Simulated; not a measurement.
# Sr2H2I2, PBEsol: a self-consistent calculation at fixed positions

Program: an electronic-structure code (development build), plane waves with its own PAW datasets. The cell is strained, with displaced atoms. It was generated, and needn't be a real material.

## Input

Lengths are in Å, energies in eV and positions fractional. Keys for the starting density, mixing and convergence are left out.

```yaml
crystal:
  lattice:
    - [4.549109, 0.034425, -0.065712]
    - [0.034425, 4.417799, 0.025056]
    - [-0.127035, 0.048438, 8.241344]
  atoms:
    - { symbol: Sr, position: [0.990473, 0.493405, 0.209225] }
    - { symbol: Sr, position: [0.485004, 0.981675, 0.789559] }
    - { symbol: H, position: [0.98731, 0.991783, 0.992166] }
    - { symbol: H, position: [0.467813, 0.520801, 0.995752] }
    - { symbol: I, position: [0.982937, 0.510943, 0.69432] }
    - { symbol: I, position: [0.479391, 0.02612, 0.310734] }
kpoints:
  mp_grid: { grid: [4, 4, 3], shift: [0.5, 0.0, 0.5] }
magnetization:
  spin_polarized: false
scf:
  occupations: { method: fermi_dirac }
  lower_state_search: "off"
hamiltonian:
  pseudopotentials: { kind: paw }
  xc: pbesol
basis:
  ecutwfc: 420
```

## Result

- Free energy: -21886.3148 eV per cell, -3647.7191 eV per atom (its zero depends on the PAW datasets)
- Energy extrapolated to zero smearing: -21886.3148 eV per cell
- Valence electrons: 56
- k-points at the start of the run: 24
- Spin: not polarised

Electrons near each atom are the smooth valence density's integral over a sphere (radii in Å: Sr 1.40, H 0.66, I 1.40). The spheres may overlap, only waves up to 11 Å⁻¹ are summed, and the values aren't ionic charges.

| Atom | Electrons |
|---|---|
| Sr 1 | 7.97 |
| Sr 2 | 7.98 |
| H 3 | 0.57 |
| H 4 | 0.58 |
| I 5 | 15.16 |
| I 6 | 15.16 |

Long-wave Fourier components of the smooth valence density, as its integral over the cell times exp(-iG·r), in electrons:

| h k l | d, Å | Re | Im |
|---|---|---|---|
| 0 0 1 | 8.238 | -4.78 | 0.29 |
| 1 0 0 | 4.547 | 0.06 | -0.64 |
| 0 1 0 | 4.417 | -0.17 | -0.58 |
| 0 0 2 | 4.119 | -27.7 | 0.65 |
| 1 0 -1 | 4.032 | 2.27 | -11.5 |
| 1 0 1 | 3.931 | -1.43 | 11.3 |
| 0 1 1 | 3.912 | -3.95 | -10.5 |
| 0 1 -1 | 3.874 | 3.23 | 12.0 |
| 1 1 0 | 3.193 | -29.4 | -1.40 |
| 1 -1 0 | 3.144 | -28.5 | -4.59 |
| 1 0 -2 | 3.099 | -2.43 | 18.6 |
| 0 1 2 | 3.030 | 1.77 | 18.6 |
| 1 0 2 | 3.008 | 1.55 | -17.7 |
| 0 1 -2 | 2.995 | -0.76 | -17.4 |

This state isn't known to be the ground state.
